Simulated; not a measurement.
# C2W2, a composed functional: a self-consistent calculation at fixed positions

Program: an electronic-structure code (development build), plane waves with its own PAW datasets. The cell is strained, with displaced atoms. It was generated, and needn't be a real material.

## Input

Lengths are in Å, energies in eV and positions fractional. Keys for the starting density, mixing and convergence are left out.

```yaml
crystal:
  lattice:
    - [1.417744, 2.456308, 0.000318]
    - [-1.417625, 2.456262, 0.000349]
    - [-6.1e-05, 0.000752, 5.549317]
  atoms:
    - { symbol: C, position: [0.788783, 0.600802, 0.323607] }
    - { symbol: C, position: [0.580456, 0.70939, 0.755648] }
    - { symbol: W, position: [0.062844, 0.106389, 0.987753] }
    - { symbol: W, position: [0.050967, 0.941402, 0.513901] }
kpoints:
  mp_grid: { grid: [7, 7, 3], shift: [0.0, 0.0, 0.5] }
magnetization:
  spin_polarized: false
scf:
  occupations: { method: fermi_dirac }
  lower_state_search: "off"
hamiltonian:
  pseudopotentials: { kind: paw }
  xc: { exchange: { b88: 0.6, rpw86: 0.4 }, correlation: lda }
basis:
  ecutwfc: 420
```

## Result

- Free energy: -21554.5637 eV per cell, -5388.6409 eV per atom (its zero depends on the PAW datasets)
- Energy extrapolated to zero smearing: -21554.5468 eV per cell
- Valence electrons: 36
- k-points at the start of the run: 74
- Spin: not polarised

Electrons near each atom are the smooth valence density's integral over a sphere (radii in Å: C 1.06, W 1.40). The spheres may overlap, only waves up to 11 Å⁻¹ are summed, and the values aren't ionic charges.

| Atom | Electrons |
|---|---|
| C 1 | 4.50 |
| C 2 | 4.68 |
| W 3 | 13.28 |
| W 4 | 14.05 |

Long-wave Fourier components of the smooth valence density, as its integral over the cell times exp(-iG·r), in electrons:

| h k l | d, Å | Re | Im |
|---|---|---|---|
| 0 0 1 | 5.549 | -1.42 | 2.22 |
| 0 0 2 | 2.775 | 9.72 | 1.93 |
| 1 1 0 | 2.456 | 6.55 | -7.83 |
| 1 0 0 | 2.456 | 9.38 | -1.19 |
| 0 1 0 | 2.456 | 7.72 | 1.57 |
| 1 1 1 | 2.246 | -0.88 | -2.69 |
| 1 1 -1 | 2.246 | -3.02 | -5.49 |
| 1 0 1 | 2.246 | 0.55 | -2.16 |
| 0 1 1 | 2.246 | -0.93 | -3.64 |
| 1 0 -1 | 2.246 | -1.40 | 0.10 |
| 0 1 -1 | 2.245 | 0.49 | -6.77 |
| 0 0 3 | 1.850 | 1.05 | 0.66 |
| 1 1 2 | 1.839 | 6.62 | -2.19 |
| 1 0 2 | 1.839 | 5.91 | -3.28 |

This state isn't known to be the ground state.
